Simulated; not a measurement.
# BrBi2YbO4, PBE: a self-consistent calculation at fixed positions

Program: an electronic-structure code (development build), plane waves with its own PAW datasets. The cell is a known structure type with other elements put in, then strained and with its atoms displaced. It was generated, and needn't be a real material.

## Input

Lengths are in Å, energies in eV and positions fractional. Keys for the starting density, mixing and convergence are left out.

```yaml
crystal:
  lattice:
    - [3.75894, 0.001799, -0.001637]
    - [0.001799, 3.749266, -0.002363]
    - [-0.003852, -0.00556, 8.813502]
  atoms:
    - { symbol: Br, position: [0.018357, 0.008225, 0.500905] }
    - { symbol: Bi, position: [0.485934, 0.555861, 0.727319] }
    - { symbol: Bi, position: [0.470498, 0.511028, 0.271146] }
    - { symbol: Yb, position: [0.942238, 0.038083, 0.016113] }
    - { symbol: O, position: [0.481387, 0.937085, 0.854435] }
    - { symbol: O, position: [0.019204, 0.505226, 0.83695] }
    - { symbol: O, position: [0.464383, 0.968136, 0.152794] }
    - { symbol: O, position: [0.028716, 0.515405, 0.148843] }
kpoints:
  mp_grid: { grid: [5, 5, 2], shift: [0.0, 0.0, 0.0] }
magnetization:
  spin_polarized: false
scf:
  occupations: { method: fermi_dirac }
  lower_state_search: "off"
hamiltonian:
  pseudopotentials: { kind: paw }
  xc: pbe
basis:
  ecutwfc: 420
```

## Result

- Free energy: -43642.1616 eV per cell, -5455.2702 eV per atom (its zero depends on the PAW datasets)
- Energy extrapolated to zero smearing: -43642.0215 eV per cell
- Valence electrons: 85
- k-points at the start of the run: 26
- Spin: not polarised

Electrons near each atom are the smooth valence density's integral over a sphere (radii in Å: Br 1.40, Bi 1.40, Yb 1.40, O 0.95). The spheres may overlap, only waves up to 11 Å⁻¹ are summed, and the values aren't ionic charges.

| Atom | Electrons |
|---|---|
| Br 1 | 6.12 |
| Bi 2 | 13.37 |
| Bi 3 | 13.08 |
| Yb 4 | 22.24 |
| O 5 | 5.87 |
| O 6 | 5.76 |
| O 7 | 5.82 |
| O 8 | 5.83 |

Long-wave Fourier components of the smooth valence density, as its integral over the cell times exp(-iG·r), in electrons:

| h k l | d, Å | Re | Im |
|---|---|---|---|
| 0 0 1 | 8.813 | 25.8 | -2.08 |
| 0 0 2 | 4.407 | -3.84 | -4.37 |
| 1 0 0 | 3.759 | 2.31 | 0.27 |
| 0 1 0 | 3.749 | 2.89 | 2.94 |
| 1 0 -1 | 3.459 | 16.0 | 6.58 |
| 1 0 1 | 3.457 | 14.3 | 3.73 |
| 0 1 -1 | 3.452 | 19.4 | -0.54 |
| 0 1 1 | 3.449 | 12.8 | -4.19 |
| 0 0 3 | 2.938 | 1.83 | -5.28 |
| 1 0 -2 | 2.861 | 30.1 | 11.3 |
| 1 0 2 | 2.859 | 31.3 | 4.75 |
| 0 1 -2 | 2.857 | 33.2 | -4.67 |
| 0 1 2 | 2.854 | 31.7 | -10.5 |
| 1 1 0 | 2.656 | 15.1 | -1.46 |

This state isn't known to be the ground state.
